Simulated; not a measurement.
# Ge2Ba2N2, r2SCAN: a self-consistent calculation at fixed positions

Program: an electronic-structure code (development build), plane waves with its own PAW datasets. The cell is a known structure type with other elements put in, then strained and with its atoms displaced. It was generated, and needn't be a real material.

## Input

Lengths are in Å, energies in eV and positions fractional. Keys for the starting density, mixing and convergence are left out.

```yaml
crystal:
  lattice:
    - [4.16543, 0.005307, -0.014605]
    - [-2.078119, 3.695905, -0.046009]
    - [-0.031638, -0.133353, 9.114641]
  atoms:
    - { symbol: Ge, position: [0.350388, 0.645257, 0.249305] }
    - { symbol: Ge, position: [0.681597, 0.343815, 0.76955] }
    - { symbol: Ba, position: [0.97901, 0.001228, 0.009007] }
    - { symbol: Ba, position: [0.993128, 0.976889, 0.48305] }
    - { symbol: "N", position: [0.303655, 0.606787, 0.754893] }
    - { symbol: "N", position: [0.676055, 0.286491, 0.24886] }
kpoints:
  mp_grid: { grid: [5, 5, 2], shift: [0.5, 0.5, 0.0] }
magnetization:
  spin_polarized: false
scf:
  occupations: { method: fermi_dirac, width: 0.0739 }
  lower_state_search: "off"
hamiltonian:
  pseudopotentials: { kind: paw }
  xc: r2scan
basis:
  ecutwfc: 500
```

## Result

- Free energy: -21303.3850 eV per cell, -3550.5642 eV per atom (its zero depends on the PAW datasets)
- Energy extrapolated to zero smearing: -21303.3604 eV per cell
- Valence electrons: 58
- k-points at the start of the run: 26
- Spin: not polarised

Electrons near each atom are the smooth valence density's integral over a sphere (radii in Å: Ge 1.40, Ba 1.40, N 1.02). The spheres may overlap, only waves up to 11 Å⁻¹ are summed, and the values aren't ionic charges.

| Atom | Electrons |
|---|---|
| Ge 1 | 12.80 |
| Ge 2 | 12.72 |
| Ba 3 | 7.41 |
| Ba 4 | 7.37 |
| N 5 | 4.47 |
| N 6 | 4.47 |

Long-wave Fourier components of the smooth valence density, as its integral over the cell times exp(-iG·r), in electrons:

| h k l | d, Å | Re | Im |
|---|---|---|---|
| 0 0 1 | 9.112 | 1.93 | -1.53 |
| 0 0 2 | 4.556 | -19.8 | 3.52 |
| 0 1 0 | 3.697 | -7.26 | -1.20 |
| 1 0 0 | 3.633 | -4.76 | 1.63 |
| 1 -1 0 | 3.626 | -3.83 | 2.62 |
| 0 1 -1 | 3.461 | -11.6 | 0.43 |
| 1 0 -1 | 3.398 | 10.1 | -0.17 |
| 0 1 1 | 3.392 | 9.99 | -3.68 |
| 1 -1 1 | 3.378 | 11.9 | -1.46 |
| 1 -1 -1 | 3.359 | -13.4 | 1.53 |
| 1 0 1 | 3.351 | -11.2 | 3.00 |
| 0 0 3 | 3.037 | -3.81 | -1.08 |
| 0 1 -2 | 2.913 | 18.8 | 2.86 |
| 1 0 -2 | 2.869 | 20.0 | 0.67 |

This state isn't known to be the ground state.
